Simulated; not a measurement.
# Cu2Al2S4, r2SCAN +U: a self-consistent calculation at fixed positions

Program: an electronic-structure code (development build), plane waves with its own PAW datasets. The cell matches entry 9009930 of the Crystallography Open Database, at 1.044 times its volume per atom.

## Input

Lengths are in Å, energies in eV and positions fractional. Keys for the starting density, mixing and convergence are left out.

```yaml
crystal:
  lattice:
    - [-2.70549105, 2.70549105, 5.29776297]
    - [2.70549105, -2.70549105, 5.29776297]
    - [2.70549105, 2.70549105, -5.29776297]
  atoms:
    - { symbol: Cu, position: [0.0, 0.0, 0.0] }
    - { symbol: Cu, position: [0.75, 0.25, 0.5] }
    - { symbol: Al, position: [0.5, 0.5, 0.0] }
    - { symbol: Al, position: [0.25, 0.75, 0.5] }
    - { symbol: S, position: [0.375, 0.393, 0.518] }
    - { symbol: S, position: [0.607, 0.125, 0.982] }
    - { symbol: S, position: [0.875, 0.857, 0.482] }
    - { symbol: S, position: [0.143, 0.625, 0.018] }
kpoints:
  mp_grid: { grid: [4, 4, 5], shift: [0.0, 0.0, 0.0] }
magnetization:
  spin_polarized: false
scf:
  occupations: { method: cold, width: 0.1642 }
  lower_state_search: "off"
hamiltonian:
  pseudopotentials: { kind: paw }
  xc: r2scan
  hubbard:
    projectors: all-electron-ortho-atomic
    sites: [{ species: Cu, l: d, u_eff: 2.88 }]
basis:
  ecutwfc: 500
```

## Result

- Free energy: -17973.8104 eV per cell, -2246.7263 eV per atom (its zero depends on the PAW datasets)
- Energy extrapolated to zero smearing: -17973.8104 eV per cell
- Valence electrons: 68
- k-points at the start of the run: 27
- Spin: not polarised

Electrons near each atom are the smooth valence density's integral over a sphere (radii in Å: Cu 1.40, Al 1.40, S 1.32). The spheres may overlap, only waves up to 11 Å⁻¹ are summed, and the values aren't ionic charges.

| Atom | Electrons |
|---|---|
| Cu 1 | 18.59 |
| Cu 2 | 18.59 |
| Al 3 | 2.43 |
| Al 4 | 2.43 |
| S 5 | 5.54 |
| S 6 | 5.54 |
| S 7 | 5.54 |
| S 8 | 5.54 |

Eigenvalues of the Hubbard occupation matrices (for one spin):

- Cu 1 3d: 0.98 0.99 0.99 0.99 0.99
- Cu 2 3d: 0.98 0.99 0.99 0.99 0.99

Long-wave Fourier components of the smooth valence density, as its integral over the cell times exp(-iG·r), in electrons:

| h k l | d, Å | Re | Im |
|---|---|---|---|
| 0 1 0 | 4.819 | 14.8 | -14.8 |
| 0 1 -1 | 4.819 | 14.8 | 14.8 |
| 1 0 0 | 4.819 | 14.8 | 14.8 |
| 1 0 -1 | 4.819 | 14.8 | -14.8 |
| 0 2 -1 | 3.102 | 30.6 | -11.2 |
| 1 1 0 | 3.102 | 30.6 | 11.2 |
| 1 1 -2 | 3.102 | 30.6 | 11.2 |
| 2 0 -1 | 3.102 | 30.6 | -11.2 |
| 1 2 -2 | 2.958 | 14.6 | -14.6 |
| 1 2 -1 | 2.958 | 14.6 | 14.6 |
| 2 1 -2 | 2.958 | 14.6 | 14.6 |
| 2 1 -1 | 2.958 | 14.6 | -14.6 |
| 1 -1 -1 | 2.705 | 19.9 | 0.00 |
| 1 -1 1 | 2.705 | 19.9 | 0.00 |

This state isn't known to be the ground state.
